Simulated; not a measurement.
# Pr3InO, r2SCAN: a self-consistent calculation at fixed positions

Program: an electronic-structure code (development build), plane waves with its own PAW datasets. The cell is strained, with displaced atoms. It was generated, and needn't be a real material.

## Input

Lengths are in Å, energies in eV and positions fractional. Keys for the starting density, mixing and convergence are left out.

```yaml
crystal:
  lattice:
    - [4.892778, -0.010132, 0.025444]
    - [-0.010132, 4.933508, -0.019441]
    - [0.025444, -0.019441, 4.864081]
  atoms:
    - { symbol: Pr, position: [0.97544, 0.500622, 0.534637] }
    - { symbol: Pr, position: [0.533732, 0.977625, 0.521872] }
    - { symbol: Pr, position: [0.554875, 0.518416, 0.017793] }
    - { symbol: In, position: [0.029051, 0.07966, 0.000327] }
    - { symbol: O, position: [0.511414, 0.502771, 0.508895] }
kpoints:
  mp_grid: { grid: [4, 4, 4], shift: [0.5, 0.5, 0.0] }
magnetization:
  spin_polarized: false
scf:
  occupations: { method: gaussian, width: 0.0348 }
  lower_state_search: standard
hamiltonian:
  pseudopotentials: { kind: paw }
  xc: r2scan
basis:
  ecutwfc: 500
```

## Result

- Free energy: -27026.9312 eV per cell, -5405.3862 eV per atom (its zero depends on the PAW datasets)
- Energy extrapolated to zero smearing: -27026.9222 eV per cell
- Valence electrons: 58
- k-points at the start of the run: 32
- Spin: not polarised

Electrons near each atom are the smooth valence density's integral over a sphere (radii in Å: Pr 1.40, In 1.40, O 0.95). The spheres may overlap, only waves up to 11 Å⁻¹ are summed, and the values aren't ionic charges.

| Atom | Electrons |
|---|---|
| Pr 1 | 10.59 |
| Pr 2 | 10.53 |
| Pr 3 | 10.56 |
| In 4 | 11.58 |
| O 5 | 5.75 |

Long-wave Fourier components of the smooth valence density, as its integral over the cell times exp(-iG·r), in electrons:

| h k l | d, Å | Re | Im |
|---|---|---|---|
| 0 1 0 | 4.933 | -5.37 | -2.56 |
| 1 0 0 | 4.893 | -3.52 | 4.98 |
| 0 0 1 | 4.864 | -3.74 | 2.49 |
| 1 -1 0 | 3.481 | 6.55 | 2.12 |
| 0 1 -1 | 3.477 | 5.70 | -4.33 |
| 1 0 1 | 3.467 | 6.74 | -1.15 |
| 1 1 0 | 3.467 | 4.12 | -9.40 |
| 0 1 1 | 3.450 | 5.59 | -4.47 |
| 1 0 -1 | 3.432 | 7.13 | -3.01 |
| 1 -1 1 | 2.848 | 17.0 | -1.71 |
| 1 1 1 | 2.825 | 15.6 | -7.96 |
| 1 1 -1 | 2.821 | 15.7 | -3.85 |
| 1 -1 -1 | 2.813 | 17.0 | 2.41 |
| 0 2 0 | 2.467 | 18.9 | -5.18 |

This state isn't known to be the ground state.
